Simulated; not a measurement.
# P2Cu2Th, HSE06: a self-consistent calculation at fixed positions

Program: an electronic-structure code (development build), plane waves with its own PAW datasets. The cell matches entry 8103563 of the Crystallography Open Database, at 0.980 times its volume per atom.

## Input

Lengths are in Å, energies in eV and positions fractional. Keys for the starting density, mixing and convergence are left out.

```yaml
crystal:
  lattice:
    - [2.000206, 3.464457, 0.0]
    - [-2.000206, 3.464457, 0.0]
    - [0.0, 0.0, 6.424692]
  atoms:
    - { symbol: P, position: [0.3333, 0.3334, 0.2645] }
    - { symbol: P, position: [0.6667, 0.6666, 0.7355] }
    - { symbol: Cu, position: [0.3333, 0.3334, 0.637], spin: 1.0 }
    - { symbol: Cu, position: [0.6667, 0.6666, 0.363], spin: 1.0 }
    - { symbol: Th, position: [0.0, 0.0, 0.0] }
kpoints:
  mp_grid: { grid: [3, 3, 2], shift: [0, 0, 0] }
magnetization:
  spin_polarized: true
scf:
  occupations: { method: fermi_dirac }
hamiltonian:
  pseudopotentials: { kind: paw }
  xc: hse06
basis:
  ecutwfc: 420
```

## Result

The hybrid ran on the mesh above. Its free energy and density were then corrected to a 5×5×3 mesh, by adding the change that a PBE run showed between the two meshes.

- Free energy: -28000.9977 eV per cell, -5600.1995 eV per atom (its zero depends on the PAW datasets)
- Valence electrons: 60
- k-points at the start of the run: 8
- Spin: collinear, with every site's spin moment under 0.01 μB

Electrons near each atom are the smooth valence density's integral over a sphere (radii in Å: P 1.39, Cu 1.40, Th 1.40). The spheres may overlap, only waves up to 11 Å⁻¹ are summed, and the values aren't ionic charges.

| Atom | Electrons |
|---|---|
| P 1 | 4.82 |
| P 2 | 4.82 |
| Cu 3 | 18.74 |
| Cu 4 | 18.74 |
| Th 5 | 8.55 |

Long-wave Fourier components of the smooth valence density, as its integral over the cell times exp(-iG·r), in electrons:

| h k l | d, Å | Re | Im |
|---|---|---|---|
| 0 0 1 | 6.425 | -14.8 | 0.00 |
| 0 1 0 | 3.465 | -13.0 | 0.00 |
| 1 1 0 | 3.465 | -13.0 | 0.00 |
| 1 0 0 | 3.465 | -13.0 | 0.00 |
| 0 0 2 | 3.212 | -4.34 | 0.00 |
| 0 1 1 | 3.049 | 29.6 | 0.00 |
| 0 1 -1 | 3.049 | -2.50 | 0.00 |
| 1 1 1 | 3.049 | -2.51 | 0.00 |
| 1 1 -1 | 3.049 | 29.7 | 0.00 |
| 1 0 1 | 3.049 | 29.7 | 0.00 |
| 1 0 -1 | 3.049 | -2.51 | 0.00 |
| 0 1 2 | 2.356 | -16.9 | 0.00 |
| 0 1 -2 | 2.356 | 26.7 | 0.00 |
| 1 0 2 | 2.356 | -16.9 | 0.00 |

This state isn't known to be the ground state.
